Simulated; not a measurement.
# V2Ce2O8, LDA: a self-consistent calculation at fixed positions

Program: an electronic-structure code (development build), plane waves with its own PAW datasets. The cell is a known structure type with other elements put in, at an estimated volume. It was generated, and needn't be a real material.

## Input

Lengths are in Å, energies in eV and positions fractional. Keys for the starting density, mixing and convergence are left out.

```yaml
crystal:
  lattice:
    - [-3.663793, 3.663793, 3.23549]
    - [3.663793, -3.663793, 3.23549]
    - [3.663793, 3.663793, -3.23549]
  atoms:
    - { symbol: V, position: [0.5, 0.5, 0.0] }
    - { symbol: V, position: [0.25, 0.75, 0.5] }
    - { symbol: Ce, position: [0.0, 0.0, 0.0] }
    - { symbol: Ce, position: [0.75, 0.25, 0.5] }
    - { symbol: O, position: [0.54, 0.35, 0.19] }
    - { symbol: O, position: [0.1, 0.41, 0.31] }
    - { symbol: O, position: [0.16, 0.35, 0.81] }
    - { symbol: O, position: [0.1, 0.79, 0.69] }
    - { symbol: O, position: [0.21, 0.9, 0.31] }
    - { symbol: O, position: [0.65, 0.46, 0.81] }
    - { symbol: O, position: [0.59, 0.9, 0.69] }
    - { symbol: O, position: [0.65, 0.84, 0.19] }
kpoints:
  mp_grid: { grid: [4, 4, 4], shift: [0.5, 0.5, 0.5] }
magnetization:
  spin_polarized: false
scf:
  occupations: { method: gaussian, width: 0.1086 }
  lower_state_search: "off"
hamiltonian:
  pseudopotentials: { kind: paw }
  xc: lda
basis:
  ecutwfc: 420
```

## Result

- Free energy: -22972.8084 eV per cell, -1914.4007 eV per atom (its zero depends on the PAW datasets)
- Energy extrapolated to zero smearing: -22972.7441 eV per cell
- Valence electrons: 98
- k-points at the start of the run: 11
- Spin: not polarised

Electrons near each atom are the smooth valence density's integral over a sphere (radii in Å: V 1.40, Ce 1.40, O 0.95). The spheres may overlap, only waves up to 11 Å⁻¹ are summed, and the values aren't ionic charges.

| Atom | Electrons |
|---|---|
| V 1 | 15.08 |
| V 2 | 15.08 |
| Ce 3 | 9.28 |
| Ce 4 | 9.28 |
| O 5 | 5.71 |
| O 6 | 5.71 |
| O 7 | 5.71 |
| O 8 | 5.71 |
| O 9 | 5.71 |
| O 10 | 5.71 |
| O 11 | 5.71 |
| O 12 | 5.71 |

Long-wave Fourier components of the smooth valence density, as its integral over the cell times exp(-iG·r), in electrons:

| h k l | d, Å | Re | Im |
|---|---|---|---|
| 0 1 0 | 4.850 | -5.80 | 5.80 |
| 0 1 -1 | 4.850 | -5.80 | -5.80 |
| 1 0 0 | 4.850 | -5.80 | -5.80 |
| 1 0 -1 | 4.850 | -5.80 | 5.80 |
| 1 -1 1 | 3.664 | 35.9 | 0.00 |
| 1 -1 -1 | 3.664 | 35.9 | 0.00 |
| 0 1 1 | 2.924 | -9.58 | -9.58 |
| 0 1 -2 | 2.924 | -9.58 | 9.58 |
| 1 0 1 | 2.924 | -9.58 | 9.58 |
| 1 0 -2 | 2.924 | -9.58 | -9.58 |
| 1 -2 0 | 2.924 | -9.58 | 9.58 |
| 1 -2 1 | 2.924 | -9.58 | -9.58 |
| 2 -1 0 | 2.924 | -9.58 | 9.58 |
| 2 -1 -1 | 2.924 | -9.58 | -9.58 |

This state isn't known to be the ground state.
